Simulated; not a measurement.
# Au2Cs2Cl6, r2SCAN: a self-consistent calculation at fixed positions

Program: an electronic-structure code (development build), plane waves with its own PAW datasets. The cell matches entry 1010201 of the Crystallography Open Database, at 0.985 times its volume per atom.

## Input

Lengths are in Å, energies in eV and positions fractional. Keys for the starting density, mixing and convergence are left out.

```yaml
crystal:
  lattice:
    - [0.0, 7.452701, 0.0]
    - [7.452701, 0.0, 0.0]
    - [3.726351, 3.726351, -5.407935]
  atoms:
    - { symbol: Au, position: [0.0, 0.0, 0.0] }
    - { symbol: Au, position: [0.5, 0.5, 0.0] }
    - { symbol: Cs, position: [0.75, 0.25, 0.5] }
    - { symbol: Cs, position: [0.25, 0.75, 0.5] }
    - { symbol: Cl, position: [0.288, 0.288, 0.424] }
    - { symbol: Cl, position: [0.712, 0.712, 0.576] }
    - { symbol: Cl, position: [0.228, 0.228, 0.0] }
    - { symbol: Cl, position: [0.228, 0.772, 0.0] }
    - { symbol: Cl, position: [0.772, 0.772, 0.0] }
    - { symbol: Cl, position: [0.772, 0.228, 0.0] }
kpoints:
  mp_grid: { grid: [3, 3, 4], shift: [0.0, 0.0, 0.0] }
magnetization:
  spin_polarized: false
scf:
  occupations: { method: fermi_dirac, width: 0.1307 }
  lower_state_search: "off"
hamiltonian:
  pseudopotentials: { kind: paw }
  xc: r2scan
total_charge: -1
basis:
  ecutwfc: 500
```

## Result

- Free energy: -44207.3578 eV per cell, -4420.7358 eV per atom (its zero depends on the PAW datasets)
- Energy extrapolated to zero smearing: -44207.3021 eV per cell
- Valence electrons: 99
- k-points at the start of the run: 14
- Spin: not polarised

Electrons near each atom are the smooth valence density's integral over a sphere (radii in Å: Au 1.40, Cs 1.40, Cl 1.28). The spheres may overlap, only waves up to 11 Å⁻¹ are summed, and the values aren't ionic charges.

| Atom | Electrons |
|---|---|
| Au 1 | 17.93 |
| Au 2 | 17.94 |
| Cs 3 | 6.69 |
| Cs 4 | 6.69 |
| Cl 5 | 6.31 |
| Cl 6 | 6.31 |
| Cl 7 | 6.27 |
| Cl 8 | 6.27 |
| Cl 9 | 6.27 |
| Cl 10 | 6.27 |

Long-wave Fourier components of the smooth valence density, as its integral over the cell times exp(-iG·r), in electrons:

| h k l | d, Å | Re | Im |
|---|---|---|---|
| 0 1 0 | 6.137 | 0.43 | 0.00 |
| 0 1 1 | 6.137 | 0.43 | 0.00 |
| 1 0 0 | 6.137 | 0.43 | 0.00 |
| 1 0 1 | 6.137 | 0.43 | 0.00 |
| 0 0 1 | 5.408 | 32.9 | 0.00 |
| 1 1 1 | 5.270 | 31.8 | 0.00 |
| 1 -1 0 | 5.270 | 31.8 | 0.00 |
| 1 1 0 | 3.774 | 28.4 | 0.00 |
| 1 1 2 | 3.774 | 28.4 | 0.00 |
| 1 -1 1 | 3.774 | 28.4 | 0.00 |
| 1 -1 -1 | 3.774 | 28.4 | 0.00 |
| 0 2 1 | 3.726 | 27.4 | 0.00 |
| 2 0 1 | 3.726 | 27.4 | 0.00 |
| 0 1 2 | 3.245 | 7.19 | 0.00 |

This state isn't known to be the ground state.
